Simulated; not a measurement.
# Li3TbI2, PBE: a self-consistent calculation at fixed positions

Program: an electronic-structure code (development build), plane waves with its own PAW datasets. The cell is a known structure type with other elements put in, at an estimated volume. It was generated, and needn't be a real material.

## Input

Lengths are in Å, energies in eV and positions fractional. Keys for the starting density, mixing and convergence are left out.

```yaml
crystal:
  lattice:
    - [4.904957, 0.0, 0.0]
    - [-2.452479, 4.247822, 0.0]
    - [0.0, 0.0, 7.765377]
  atoms:
    - { symbol: Li, position: [0.3333, 0.6667, 0.647] }
    - { symbol: Li, position: [0.6667, 0.3333, 0.353] }
    - { symbol: Li, position: [0.0, 0.0, 0.5] }
    - { symbol: Tb, position: [0.0, 0.0, 0.0] }
    - { symbol: I, position: [0.3333, 0.6667, 0.24492] }
    - { symbol: I, position: [0.6667, 0.3333, 0.75508] }
kpoints:
  mp_grid: { grid: [4, 4, 3], shift: [0.0, 0.0, 0.5] }
magnetization:
  spin_polarized: false
scf:
  occupations: { method: fermi_dirac, width: 0.0707 }
  lower_state_search: "off"
hamiltonian:
  pseudopotentials: { kind: paw }
  xc: pbe
basis:
  ecutwfc: 420
```

## Result

- Free energy: -25580.7271 eV per cell, -4263.4545 eV per atom (its zero depends on the PAW datasets)
- Energy extrapolated to zero smearing: -25580.4192 eV per cell
- Valence electrons: 62
- k-points at the start of the run: 17
- Spin: not polarised

Electrons near each atom are the smooth valence density's integral over a sphere (radii in Å: Li 1.40, Tb 1.40, I 1.40). The spheres may overlap, only waves up to 11 Å⁻¹ are summed, and the values aren't ionic charges.

| Atom | Electrons |
|---|---|
| Li 1 | 2.52 |
| Li 2 | 2.52 |
| Li 3 | 2.48 |
| Tb 4 | 16.84 |
| I 5 | 15.06 |
| I 6 | 15.06 |

Long-wave Fourier components of the smooth valence density, as its integral over the cell times exp(-iG·r), in electrons:

| h k l | d, Å | Re | Im |
|---|---|---|---|
| 0 0 1 | 7.765 | 12.4 | 0.00 |
| 1 0 0 | 4.248 | 1.65 | 0.00 |
| 0 1 0 | 4.248 | 1.65 | 0.00 |
| 1 -1 0 | 4.248 | 1.63 | 0.00 |
| 0 0 2 | 3.883 | -9.62 | 0.00 |
| 1 0 1 | 3.727 | -5.48 | 0.00 |
| 1 0 -1 | 3.727 | 29.9 | 0.00 |
| 0 1 1 | 3.727 | 29.9 | 0.00 |
| 0 1 -1 | 3.727 | -5.48 | 0.00 |
| 1 -1 1 | 3.727 | 29.9 | 0.00 |
| 1 -1 -1 | 3.727 | -5.47 | 0.00 |
| 1 0 2 | 2.866 | 19.3 | 0.00 |
| 1 0 -2 | 2.866 | 27.2 | 0.00 |
| 0 1 2 | 2.866 | 27.2 | 0.00 |

This state isn't known to be the ground state.
